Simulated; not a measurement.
# Tl2K2O2, PBE: a self-consistent calculation at fixed positions

Program: an electronic-structure code (development build), plane waves with its own PAW datasets. The cell is strained, with displaced atoms. It was generated, and needn't be a real material.

## Input

Lengths are in Å, energies in eV and positions fractional. Keys for the starting density, mixing and convergence are left out.

```yaml
crystal:
  lattice:
    - [0.015017, 3.720741, -0.001065]
    - [6.482623, -1.833683, 0.0366]
    - [1.766834, 0.009177, -5.992366]
  atoms:
    - { symbol: Tl, position: [0.368738, 0.728099, 0.869248] }
    - { symbol: Tl, position: [0.647255, 0.238561, 0.157366] }
    - { symbol: K, position: [0.162957, 0.272949, 0.662506] }
    - { symbol: K, position: [0.833131, 0.765552, 0.3666] }
    - { symbol: O, position: [0.714746, 0.466677, 0.778449] }
    - { symbol: O, position: [0.309827, 0.51408, 0.242545] }
kpoints:
  mp_grid: { grid: [5, 3, 3], shift: [0.0, 0.0, 0.0] }
magnetization:
  spin_polarized: false
scf:
  occupations: { method: fermi_dirac }
hamiltonian:
  pseudopotentials: { kind: paw }
  xc: pbe
basis:
  ecutwfc: 420
```

## Result

- Free energy: -27098.9138 eV per cell, -4516.4856 eV per atom (its zero depends on the PAW datasets)
- Energy extrapolated to zero smearing: -27098.9136 eV per cell
- Valence electrons: 56
- k-points at the start of the run: 23
- Spin: not polarised

Electrons near each atom are the smooth valence density's integral over a sphere (radii in Å: Tl 1.40, K 1.40, O 0.95). The spheres may overlap, only waves up to 11 Å⁻¹ are summed, and the values aren't ionic charges.

| Atom | Electrons |
|---|---|
| Tl 1 | 11.21 |
| Tl 2 | 11.20 |
| K 3 | 7.95 |
| K 4 | 7.89 |
| O 5 | 5.52 |
| O 6 | 5.49 |

Long-wave Fourier components of the smooth valence density, as the integral over the cell of the density times exp(-iG·r), in electrons:

| h k l | d, Å | Re | Im |
|---|---|---|---|
| 0 1 0 | 6.235 | -12.5 | -0.73 |
| 0 0 1 | 6.002 | 5.63 | -0.34 |
| 0 1 1 | 5.087 | -4.67 | -2.73 |
| 0 1 -1 | 3.826 | 0.82 | 2.44 |
| 1 0 0 | 3.573 | -7.56 | 0.84 |
| 1 -1 0 | 3.558 | -0.88 | 3.00 |
| 1 0 1 | 3.184 | -2.08 | 0.60 |
| 1 -1 -1 | 3.172 | -9.10 | 0.39 |
| 0 2 1 | 3.147 | -4.51 | -3.14 |
| 0 2 0 | 3.118 | -15.3 | 0.62 |
| 0 1 2 | 3.056 | -13.8 | 3.12 |
| 0 0 2 | 3.001 | -15.2 | 2.27 |
| 1 0 -1 | 2.967 | -15.4 | -1.57 |
| 1 -1 1 | 2.960 | -13.5 | 0.95 |

This state isn't known to be the ground state.
